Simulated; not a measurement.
# Bi2Ba4Sb4, r2SCAN: a self-consistent calculation at fixed positions

Program: an electronic-structure code (development build), plane waves with its own PAW datasets. The cell is disordered. It was generated, and needn't be a real material.

## Input

Lengths are in Å, energies in eV and positions fractional. Keys for the starting density, mixing and convergence are left out.

```yaml
crystal:
  lattice:
    - [6.795051, 0.235171, 0.515115]
    - [-1.657328, 6.61335, 0.312939]
    - [-0.889739, -0.418164, 8.225845]
  atoms:
    - { symbol: Bi, position: [0.468872, 0.208438, 0.506053] }
    - { symbol: Bi, position: [0.198255, 0.970693, 0.24946] }
    - { symbol: Ba, position: [0.855588, 0.601928, 0.430399] }
    - { symbol: Ba, position: [0.296236, 0.23027, 0.891345] }
    - { symbol: Ba, position: [0.385734, 0.710838, 0.624791] }
    - { symbol: Ba, position: [0.741713, 0.115455, 0.182517] }
    - { symbol: Sb, position: [0.393976, 0.725793, 0.034054] }
    - { symbol: Sb, position: [0.23184, 0.414004, 0.270214] }
    - { symbol: Sb, position: [0.729775, 0.10244, 0.776065] }
    - { symbol: Sb, position: [0.02771, 0.152313, 0.527242] }
kpoints:
  mp_grid: { grid: [3, 3, 2], shift: [0.0, 0.0, 0.5] }
magnetization:
  spin_polarized: false
scf:
  occupations: { method: fermi_dirac, width: 0.0392 }
  lower_state_search: "off"
hamiltonian:
  pseudopotentials: { kind: paw }
  xc: r2scan
basis:
  ecutwfc: 500
```

## Result

- Free energy: -74680.4084 eV per cell, -7468.0408 eV per atom (its zero depends on the PAW datasets)
- Energy extrapolated to zero smearing: -74680.3876 eV per cell
- Valence electrons: 130
- k-points at the start of the run: 9
- Spin: not polarised

Electrons near each atom are the smooth valence density's integral over a sphere (radii in Å: Bi 1.40, Ba 1.40, Sb 1.40). The spheres may overlap, only waves up to 11 Å⁻¹ are summed, and the values aren't ionic charges.

| Atom | Electrons |
|---|---|
| Bi 1 | 13.04 |
| Bi 2 | 13.01 |
| Ba 3 | 7.40 |
| Ba 4 | 7.40 |
| Ba 5 | 7.40 |
| Ba 6 | 7.42 |
| Sb 7 | 13.14 |
| Sb 8 | 13.23 |
| Sb 9 | 13.16 |
| Sb 10 | 13.23 |

Long-wave Fourier components of the smooth valence density, as its integral over the cell times exp(-iG·r), in electrons:

| h k l | d, Å | Re | Im |
|---|---|---|---|
| 0 0 1 | 8.279 | -16.6 | -13.7 |
| 0 1 0 | 6.679 | 19.8 | -23.4 |
| 1 0 0 | 6.671 | -9.79 | -24.0 |
| 1 -1 0 | 5.292 | -1.80 | 17.5 |
| 1 0 -1 | 5.271 | 9.52 | 5.99 |
| 0 1 1 | 5.240 | 5.07 | 25.6 |
| 0 1 -1 | 5.158 | -5.61 | 10.7 |
| 1 0 1 | 5.120 | -33.4 | -12.5 |
| 1 -1 -1 | 4.534 | -1.97 | 20.7 |
| 1 -1 1 | 4.387 | -18.4 | 7.86 |
| 1 1 0 | 4.301 | 9.64 | 1.88 |
| 0 0 2 | 4.139 | 0.39 | -2.61 |
| 1 1 -1 | 3.830 | 12.9 | -5.47 |
| 1 1 1 | 3.803 | 2.67 | 3.79 |

This state isn't known to be the ground state.
